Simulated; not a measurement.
# Ta2Ga6, r2SCAN: a self-consistent calculation at fixed positions

Program: an electronic-structure code (development build), plane waves with its own PAW datasets. The cell is a slab in vacuum. It was generated, and needn't be a real material.

## Input

Lengths are in Å, energies in eV and positions fractional. Keys for the starting density, mixing and convergence are left out.

```yaml
crystal:
  lattice:
    - [3.65528, 0.0, 0.0]
    - [1.850459, -4.677329, 0.0]
    - [0.0, 0.0, 22.90268184]
  atoms:
    - { symbol: Ta, position: [0.126775, 0.744247, 0.48314106] }
    - { symbol: Ta, position: [0.305806, 0.447255, 0.62886443] }
    - { symbol: Ga, position: [0.594078, 0.861056, 0.41236704] }
    - { symbol: Ga, position: [0.724017, 0.599219, 0.55510988] }
    - { symbol: Ga, position: [0.27751, 0.453533, 0.37113558] }
    - { symbol: Ga, position: [0.46191, 0.160483, 0.52140735] }
    - { symbol: Ga, position: [0.861099, 0.317034, 0.44499445] }
    - { symbol: Ga, position: [0.013405, 0.033651, 0.59909849] }
kpoints:
  mp_grid: { grid: [5, 4, 1], shift: [0.0, 0.0, 0.0] }
magnetization:
  spin_polarized: false
scf:
  occupations: { method: fermi_dirac }
  lower_state_search: "off"
hamiltonian:
  pseudopotentials: { kind: paw }
  xc: r2scan
efield:
  axis: 3
  dipole_correction: true
basis:
  ecutwfc: 500
```

## Result

- Free energy: -42626.0721 eV per cell, -5328.2590 eV per atom (its zero depends on the PAW datasets)
- Energy extrapolated to zero smearing: -42625.9794 eV per cell
- Valence electrons: 104
- k-points at the start of the run: 11
- Spin: not polarised

Electrons near each atom are the smooth valence density's integral over a sphere (radii in Å: Ta 1.40, Ga 1.40). The spheres may overlap, only waves up to 11 Å⁻¹ are summed, and the values aren't ionic charges.

| Atom | Electrons |
|---|---|
| Ta 1 | 11.44 |
| Ta 2 | 11.02 |
| Ga 3 | 12.23 |
| Ga 4 | 12.52 |
| Ga 5 | 11.92 |
| Ga 6 | 12.40 |
| Ga 7 | 12.34 |
| Ga 8 | 12.20 |

Long-wave Fourier components of the smooth valence density, as its integral over the cell times exp(-iG·r), in electrons:

| h k l | d, Å | Re | Im |
|---|---|---|---|
| 0 0 1 | 22.903 | -89.0 | 1.09 |
| 0 0 2 | 11.451 | 52.1 | -1.22 |
| 0 0 3 | 7.634 | -12.1 | 0.41 |
| 0 0 4 | 5.726 | -14.2 | 0.51 |
| 0 1 0 | 4.677 | -9.48 | -3.39 |
| 0 1 1 | 4.583 | 8.04 | 5.11 |
| 0 1 -1 | 4.583 | 3.51 | -0.97 |
| 0 0 5 | 4.580 | 20.4 | -0.73 |
| 0 1 2 | 4.330 | -1.04 | -3.47 |
| 0 1 -2 | 4.330 | 5.68 | 5.05 |
| 0 1 3 | 3.988 | -5.60 | 0.03 |
| 0 1 -3 | 3.988 | -11.0 | -5.55 |
| 0 0 6 | 3.817 | -12.1 | 0.09 |
| 0 1 4 | 3.622 | 6.93 | 2.78 |

This state isn't known to be the ground state.
